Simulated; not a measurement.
# O10V4Li2, PBE +U: a self-consistent calculation at fixed positions

Program: an electronic-structure code (development build), plane waves with its own PAW datasets. The cell is strained, with displaced atoms. It was generated, and needn't be a real material.

## Input

Lengths are in Å, energies in eV and positions fractional. Keys for the starting density, mixing and convergence are left out.

```yaml
crystal:
  lattice:
    - [-10.77413514, 0.12167677, 0.10069065]
    - [0.03747407, -4.98293531, 1.84841967]
    - [-0.06973327, 4.99206266, 1.87352103]
  atoms:
    - { symbol: O, position: [0.87506645, 0.9509738, 0.04445692] }
    - { symbol: O, position: [0.12722368, 0.06635882, 0.97745252] }
    - { symbol: O, position: [0.36999854, 0.04903482, 0.96023976] }
    - { symbol: O, position: [0.62314064, 0.96239225, 0.05056256] }
    - { symbol: V, position: [0.59692572, 0.80381503, 0.19399242], spin: 2.0 }
    - { symbol: V, position: [0.41736622, 0.23230134, 0.79460886], spin: 2.0 }
    - { symbol: V, position: [0.09694045, 0.20267735, 0.77832166], spin: 2.0 }
    - { symbol: V, position: [0.89908303, 0.83362926, 0.24135428], spin: 2.0 }
    - { symbol: O, position: [0.93042957, 0.21490007, 0.72248394] }
    - { symbol: O, position: [0.07744717, 0.75939905, 0.23661134] }
    - { symbol: O, position: [0.4305599, 0.77477244, 0.24032633] }
    - { symbol: O, position: [0.56837733, 0.25610397, 0.77720507] }
    - { symbol: Li, position: [0.25290533, 0.88117343, 0.1057928] }
    - { symbol: Li, position: [0.74316591, 0.10191833, 0.89635521] }
    - { symbol: O, position: [0.74016223, 0.70885931, 0.28439487] }
    - { symbol: O, position: [0.24965811, 0.27037786, 0.70823229] }
kpoints:
  mp_grid: { grid: [2, 5, 5], shift: [0.5, 0.5, 0.0] }
magnetization:
  spin_polarized: true
scf:
  occupations: { method: fermi_dirac, width: 0.112 }
hamiltonian:
  pseudopotentials: { kind: paw }
  xc: pbe
  hubbard:
    projectors: all-electron-ortho-atomic
    sites: [{ species: V, l: d, u_eff: 2.24 }]
basis:
  ecutwfc: 420
```

## Result

- Free energy: -17734.0841 eV per cell, -1108.3803 eV per atom (its zero depends on the PAW datasets)
- Energy extrapolated to zero smearing: -17734.0247 eV per cell
- Valence electrons: 118
- k-points at the start of the run: 25
- Spin: collinear
- Total spin moment of the cell: about 2.0 μB

Electrons near each atom are the smooth valence density's integral over a sphere (radii in Å: O 0.95, V 1.40, Li 1.40). The spheres may overlap, only waves up to 11 Å⁻¹ are summed, and the values aren't ionic charges. The spin moments are the program's own, from other spheres that don't overlap.

| Atom | Electrons | Spin moment, μB |
|---|---|---|
| O 1 | 5.73 | -0.06 |
| O 2 | 5.58 | -0.04 |
| O 3 | 5.54 | -0.10 |
| O 4 | 5.87 | -0.05 |
| V 5 | 14.71 | 0.48 |
| V 6 | 14.12 | 0.41 |
| V 7 | 13.99 | 0.24 |
| V 8 | 14.25 | 0.44 |
| O 9 | 5.86 | -0.01 |
| O 10 | 5.77 | -0.02 |
| O 11 | 5.83 | -0.01 |
| O 12 | 5.93 | 0.00 |
| Li 13 | 3.14 | 0.00 |
| Li 14 | 3.12 | 0.00 |
| O 15 | 5.76 | -0.05 |
| O 16 | 5.76 | -0.06 |

Long-wave Fourier components of the smooth valence density, as its integral over the cell times exp(-iG·r), in electrons:

| h k l | d, Å | Re | Im |
|---|---|---|---|
| 1 0 0 | 10.771 | -1.42 | 0.58 |
| 2 0 0 | 5.386 | 13.8 | -1.74 |
| 0 1 -1 | 4.987 | -48.0 | 4.31 |
| 1 -1 1 | 4.564 | 10.4 | 1.58 |
| 1 1 -1 | 4.488 | -9.17 | -0.27 |
| 2 -1 1 | 3.700 | -14.9 | -1.03 |
| 2 1 -1 | 3.619 | -17.6 | 1.84 |
| 3 0 0 | 3.590 | -2.62 | 0.08 |
| 0 0 1 | 3.492 | 28.1 | -1.24 |
| 0 1 0 | 3.481 | 32.8 | -1.87 |
| 1 0 1 | 3.346 | 16.7 | -0.82 |
| 1 1 0 | 3.321 | -18.3 | 1.44 |
| 1 -1 0 | 3.304 | 24.0 | 2.16 |
| 1 0 -1 | 3.298 | -25.1 | -0.16 |

This state isn't known to be the ground state.
